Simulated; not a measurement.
# AuBi2As2S6, r2SCAN: a self-consistent calculation at fixed positions

Program: an electronic-structure code (development build), plane waves with its own PAW datasets. The cell is a known structure type with other elements put in, then strained and with its atoms displaced. It was generated, and needn't be a real material.

## Input

Lengths are in Å, energies in eV and positions fractional. Keys for the starting density, mixing and convergence are left out.

```yaml
crystal:
  lattice:
    - [6.654395, 0.036474, -0.185995]
    - [-3.29561, 5.89776, 0.052312]
    - [-0.199471, -0.050383, 7.362394]
  atoms:
    - { symbol: Au, position: [0.001888, 0.998855, 0.014251] }
    - { symbol: Bi, position: [0.326253, 0.684468, 0.395404] }
    - { symbol: Bi, position: [0.659074, 0.335042, 0.629347] }
    - { symbol: As, position: [0.336734, 0.683229, 0.934904] }
    - { symbol: As, position: [0.69529, 0.353469, 0.058296] }
    - { symbol: S, position: [0.192291, 0.314158, 0.768628] }
    - { symbol: S, position: [0.681324, 0.879468, 0.765369] }
    - { symbol: S, position: [0.118828, 0.786175, 0.753246] }
    - { symbol: S, position: [0.800852, 0.69923, 0.214691] }
    - { symbol: S, position: [0.352761, 0.143324, 0.215086] }
    - { symbol: S, position: [0.858141, 0.188674, 0.230664] }
kpoints:
  mp_grid: { grid: [3, 3, 3], shift: [0.5, 0.5, 0.0] }
magnetization:
  spin_polarized: false
scf:
  occupations: { method: fermi_dirac }
  lower_state_search: "off"
hamiltonian:
  pseudopotentials: { kind: paw }
  xc: r2scan
basis:
  ecutwfc: 500
```

## Result

- Free energy: -53147.3431 eV per cell, -4831.5766 eV per atom (its zero depends on the PAW datasets)
- Energy extrapolated to zero smearing: -53147.2317 eV per cell
- Valence electrons: 115
- k-points at the start of the run: 14
- Spin: not polarised

Electrons near each atom are the smooth valence density's integral over a sphere (radii in Å: Au 1.40, Bi 1.40, As 1.40, S 1.32). The spheres may overlap, only waves up to 11 Å⁻¹ are summed, and the values aren't ionic charges.

| Atom | Electrons |
|---|---|
| Au 1 | 17.91 |
| Bi 2 | 12.48 |
| Bi 3 | 12.48 |
| As 4 | 13.88 |
| As 5 | 14.02 |
| S 6 | 5.11 |
| S 7 | 5.15 |
| S 8 | 5.21 |
| S 9 | 5.26 |
| S 10 | 5.21 |
| S 11 | 5.27 |

Long-wave Fourier components of the smooth valence density, as its integral over the cell times exp(-iG·r), in electrons:

| h k l | d, Å | Re | Im |
|---|---|---|---|
| 0 0 1 | 7.354 | 27.5 | 0.71 |
| 0 1 0 | 5.915 | -1.90 | 2.24 |
| 1 0 0 | 5.820 | -2.06 | 1.44 |
| 1 -1 0 | 5.769 | -5.87 | -1.51 |
| 1 0 -1 | 4.690 | 11.2 | 5.01 |
| 0 1 -1 | 4.639 | 12.9 | 1.92 |
| 1 -1 -1 | 4.633 | 14.0 | 0.11 |
| 0 1 1 | 4.580 | 10.2 | -3.15 |
| 1 -1 1 | 4.451 | 10.8 | -2.12 |
| 1 0 1 | 4.447 | 15.9 | 0.46 |
| 0 0 2 | 3.677 | 11.3 | -4.23 |
| 1 1 0 | 3.407 | 44.5 | -2.84 |
| 1 -2 0 | 3.376 | 45.0 | 5.47 |
| 2 -1 0 | 3.323 | 43.9 | 1.28 |

This state isn't known to be the ground state.
